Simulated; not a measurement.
# Zn16O16, r2SCAN +U: a self-consistent calculation at fixed positions

Program: an electronic-structure code (development build), plane waves with its own PAW datasets. The cell is a crystal's, with a point defect. It was generated, and needn't be a real material.

## Input

Lengths are in Å, energies in eV and positions fractional. Keys for the starting density, mixing and convergence are left out.

```yaml
crystal:
  lattice:
    - [6.48109145, 0.0, 0.0]
    - [-3.24054573, 5.61278984, 0.0]
    - [0.0, 0.0, 10.4669627]
  atoms:
    - { symbol: Zn, position: [0.166666667, 0.833333333, 0.0] }
    - { symbol: Zn, position: [0.166666667, 0.833333333, 0.5] }
    - { symbol: Zn, position: [0.18012148, 0.34006074, 0.002442049] }
    - { symbol: Zn, position: [0.166666667, 0.333333333, 0.5] }
    - { symbol: Zn, position: [0.65993926, 0.81987852, 0.002442049] }
    - { symbol: Zn, position: [0.666666667, 0.833333333, 0.5] }
    - { symbol: Zn, position: [0.65993926, 0.34006074, 0.002442049] }
    - { symbol: Zn, position: [0.666666667, 0.333333333, 0.5] }
    - { symbol: Zn, position: [0.333333333, 0.666666667, 0.25] }
    - { symbol: Zn, position: [0.333333333, 0.666666667, 0.75] }
    - { symbol: Zn, position: [0.333333333, 0.166666667, 0.25] }
    - { symbol: Zn, position: [0.333333333, 0.166666667, 0.75] }
    - { symbol: Zn, position: [0.833333333, 0.666666667, 0.25] }
    - { symbol: Zn, position: [0.833333333, 0.666666667, 0.75] }
    - { symbol: Zn, position: [0.833333333, 0.166666667, 0.25] }
    - { symbol: Zn, position: [0.833333333, 0.166666667, 0.742382934] }
    - { symbol: O, position: [0.166666667, 0.833333333, 0.1895] }
    - { symbol: O, position: [0.166666667, 0.833333333, 0.6895] }
    - { symbol: O, position: [0.166666667, 0.333333333, 0.1895] }
    - { symbol: O, position: [0.166666667, 0.333333333, 0.6895] }
    - { symbol: O, position: [0.666666667, 0.833333333, 0.1895] }
    - { symbol: O, position: [0.666666667, 0.833333333, 0.6895] }
    - { symbol: O, position: [0.666666667, 0.333333333, 0.1895] }
    - { symbol: O, position: [0.666666667, 0.333333333, 0.6895] }
    - { symbol: O, position: [0.333333333, 0.666666667, 0.4395] }
    - { symbol: O, position: [0.333333333, 0.666666667, 0.9395] }
    - { symbol: O, position: [0.333333333, 0.166666667, 0.4395] }
    - { symbol: O, position: [0.333333333, 0.166666667, 0.9395] }
    - { symbol: O, position: [0.833333333, 0.666666667, 0.4395] }
    - { symbol: O, position: [0.833333333, 0.666666667, 0.9395] }
    - { symbol: O, position: [0.833333333, 0.166666667, 0.4395] }
    - { symbol: O, position: [0.833333333, 0.166666667, 0.9395], spin: 1.0 }
kpoints:
  mp_grid: { grid: [3, 3, 2], shift: [0.0, 0.0, 0.5] }
magnetization:
  spin_polarized: true
scf:
  occupations: { method: fermi_dirac, width: 0.0761 }
hamiltonian:
  pseudopotentials: { kind: paw }
  xc: r2scan
  hubbard:
    projectors: all-electron-ortho-atomic
    sites: [{ species: O, l: p, u_eff: 5.83 }]
basis:
  ecutwfc: 500
total_charge: 1
```

## Result

- Free energy: -62301.3476 eV per cell, -1946.9171 eV per atom (its zero depends on the PAW datasets)
- Energy extrapolated to zero smearing: -62301.2776 eV per cell
- Valence electrons: 287
- k-points at the start of the run: 4
- Spin: collinear, with every site's spin moment under 0.01 μB

Electrons near each atom are the smooth valence density's integral over a sphere (radii in Å: Zn 1.40, O 0.95). The spheres may overlap, only waves up to 11 Å⁻¹ are summed, and the values aren't ionic charges.

| Atom | Electrons |
|---|---|
| Zn 1 | 11.72 |
| Zn 2 | 11.73 |
| Zn 3 | 11.74 |
| Zn 4 | 11.73 |
| Zn 5 | 11.74 |
| Zn 6 | 11.73 |
| Zn 7 | 11.74 |
| Zn 8 | 11.73 |
| Zn 9 | 11.74 |
| Zn 10 | 11.72 |
| Zn 11 | 11.74 |
| Zn 12 | 11.72 |
| Zn 13 | 11.74 |
| Zn 14 | 11.72 |
| Zn 15 | 11.72 |
| Zn 16 | 11.73 |
| O 17 | 5.81 |
| O 18 | 5.81 |
| O 19 | 5.82 |
| O 20 | 5.82 |
| O 21 | 5.82 |
| O 22 | 5.82 |
| O 23 | 5.82 |
| O 24 | 5.82 |
| O 25 | 5.81 |
| O 26 | 5.82 |
| O 27 | 5.81 |
| O 28 | 5.82 |
| O 29 | 5.81 |
| O 30 | 5.82 |
| O 31 | 5.81 |
| O 32 | 5.75 |

Long-wave Fourier components of the smooth valence density, as its integral over the cell times exp(-iG·r), in electrons:

| h k l | d, Å | Re | Im |
|---|---|---|---|
| 0 0 1 | 10.467 | -0.55 | -0.54 |
| 0 1 0 | 5.613 | -1.52 | 0.84 |
| 1 0 0 | 5.613 | -1.52 | -0.84 |
| 1 -1 0 | 5.613 | 1.52 | -0.84 |
| 0 0 2 | 5.234 | 0.05 | -1.91 |
| 0 1 1 | 4.947 | -1.83 | 1.33 |
| 0 1 -1 | 4.947 | -1.59 | 1.13 |
| 1 0 1 | 4.947 | -1.59 | -1.13 |
| 1 0 -1 | 4.947 | -1.83 | -1.33 |
| 1 -1 1 | 4.947 | 1.83 | -1.33 |
| 1 -1 -1 | 4.947 | 1.59 | -1.13 |
| 0 1 2 | 3.828 | -2.32 | 0.47 |
| 0 1 -2 | 3.828 | -0.36 | 0.98 |
| 1 0 2 | 3.828 | -0.36 | -0.98 |

This state isn't known to be the ground state.
